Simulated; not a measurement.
# CNd2O6Co, PBE: a self-consistent calculation at fixed positions

Program: an electronic-structure code (development build), plane waves with its own PAW datasets. The cell is a known structure type with other elements put in, then strained and with its atoms displaced. It was generated, and needn't be a real material.

## Input

Lengths are in Å, energies in eV and positions fractional. Keys for the starting density, mixing and convergence are left out.

```yaml
crystal:
  lattice:
    - [0.002878, 3.88776, 3.861393]
    - [3.870098, 0.008262, 3.85601]
    - [3.89309, 3.905369, -0.01473]
  atoms:
    - { symbol: C, position: [0.008656, 0.986534, 0.98947] }
    - { symbol: Nd, position: [0.219183, 0.247459, 0.261559] }
    - { symbol: Nd, position: [0.746022, 0.767653, 0.738909] }
    - { symbol: O, position: [0.727042, 0.2811, 0.266822] }
    - { symbol: O, position: [0.251519, 0.7453, 0.261217] }
    - { symbol: O, position: [0.215548, 0.792667, 0.809668] }
    - { symbol: O, position: [0.734235, 0.250305, 0.778978] }
    - { symbol: O, position: [0.223493, 0.232832, 0.785164] }
    - { symbol: O, position: [0.70755, 0.781382, 0.247729] }
    - { symbol: Co, position: [0.545139, 0.487984, 0.481902] }
kpoints:
  mp_grid: { grid: [4, 4, 4], shift: [0.5, 0.5, 0.0] }
magnetization:
  spin_polarized: false
scf:
  occupations: { method: fermi_dirac }
  lower_state_search: "off"
hamiltonian:
  pseudopotentials: { kind: paw }
  xc: pbe
basis:
  ecutwfc: 420
```

## Result

- Free energy: -23440.1321 eV per cell, -2344.0132 eV per atom (its zero depends on the PAW datasets)
- Energy extrapolated to zero smearing: -23439.5330 eV per cell
- Valence electrons: 85
- k-points at the start of the run: 32
- Spin: not polarised

Electrons near each atom are the smooth valence density's integral over a sphere (radii in Å: C 1.06, Nd 1.40, O 0.95, Co 1.39). The spheres may overlap, only waves up to 11 Å⁻¹ are summed, and the values aren't ionic charges.

| Atom | Electrons |
|---|---|
| C 1 | 3.63 |
| Nd 2 | 11.33 |
| Nd 3 | 11.33 |
| O 4 | 5.71 |
| O 5 | 5.56 |
| O 6 | 5.75 |
| O 7 | 5.60 |
| O 8 | 5.57 |
| O 9 | 5.62 |
| Co 10 | 18.12 |

Long-wave Fourier components of the smooth valence density, as its integral over the cell times exp(-iG·r), in electrons:

| h k l | d, Å | Re | Im |
|---|---|---|---|
| 0 0 1 | 4.501 | -9.66 | -2.11 |
| 1 1 1 | 4.478 | -11.6 | 1.00 |
| 1 0 0 | 4.474 | -10.2 | 4.04 |
| 0 1 0 | 4.466 | -8.54 | -1.14 |
| 1 0 1 | 3.892 | 9.24 | -2.82 |
| 0 1 1 | 3.880 | 10.5 | 5.63 |
| 1 1 0 | 3.866 | 9.72 | -5.46 |
| 1 1 2 | 2.757 | 18.5 | 6.61 |
| 0 1 -1 | 2.746 | 17.2 | -2.49 |
| 1 0 -1 | 2.746 | 16.8 | -8.06 |
| 2 1 1 | 2.740 | 15.9 | -5.46 |
| 1 -1 0 | 2.739 | 16.2 | -4.05 |
| 1 2 1 | 2.732 | 18.0 | 3.70 |
| 1 0 2 | 2.352 | -5.62 | 0.28 |

This state isn't known to be the ground state.
